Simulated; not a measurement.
# O, PBE: a self-consistent calculation at fixed positions

Program: an electronic-structure code (development build), plane waves with its own PAW datasets. The system is an isolated atom, molecule or cluster in a periodic box.

## Input

Lengths are in Å, energies in eV and positions fractional. Keys for the starting density, mixing and convergence are left out.

```yaml
crystal:
  lattice:
    - [11.473272, 0.0, 0.0]
    - [0.0, 8.396566, 0.0]
    - [0.0, 0.0, 8.995957]
  atoms:
    - { symbol: O, position: [0.342555, 0.585873, 0.127892] }
kpoints:
  mp_grid: { grid: [1, 1, 1], shift: [0.0, 0.0, 0.0] }
magnetization:
  spin_polarized: false
scf:
  occupations: { method: fermi_dirac, width: 0.0504 }
  lower_state_search: "off"
hamiltonian:
  pseudopotentials: { kind: paw }
  xc: pbe
basis:
  ecutwfc: 420
```

## Result

- Free energy: -560.1498 eV per cell, -560.1498 eV per atom (its zero depends on the PAW datasets)
- Energy extrapolated to zero smearing: -560.0535 eV per cell
- Valence electrons: 6
- k-points at the start of the run: 1
- Spin: not polarised

Electrons near each atom are the smooth valence density's integral over a sphere (radii in Å: O 0.95). The spheres may overlap, only waves up to 11 Å⁻¹ are summed, and the values aren't ionic charges.

| Atom | Electrons |
|---|---|
| O 1 | 5.00 |

Long-wave Fourier components of the smooth valence density, as its integral over the cell times exp(-iG·r), in electrons:

| h k l | d, Å | Re | Im |
|---|---|---|---|
| 1 0 0 | 11.473 | -3.21 | -4.88 |
| 0 0 1 | 8.996 | 3.99 | -4.13 |
| 0 1 0 | 8.397 | -4.90 | 2.93 |
| 1 0 1 | 7.079 | -5.50 | -1.03 |
| 1 0 -1 | 7.079 | 1.23 | -5.45 |
| 1 1 0 | 6.776 | 5.01 | 2.42 |
| 1 -1 0 | 6.776 | 0.23 | 5.55 |
| 0 1 1 | 6.138 | -1.23 | 5.32 |
| 0 1 -1 | 6.138 | -5.28 | -1.43 |
| 2 0 0 | 5.737 | -2.14 | 4.95 |
| 1 1 1 | 5.412 | 5.00 | -1.85 |
| 1 1 -1 | 5.412 | 1.66 | 5.06 |
| 1 -1 1 | 5.412 | 3.99 | 3.53 |
| 1 -1 -1 | 5.412 | -3.68 | 3.86 |

This state isn't known to be the ground state.
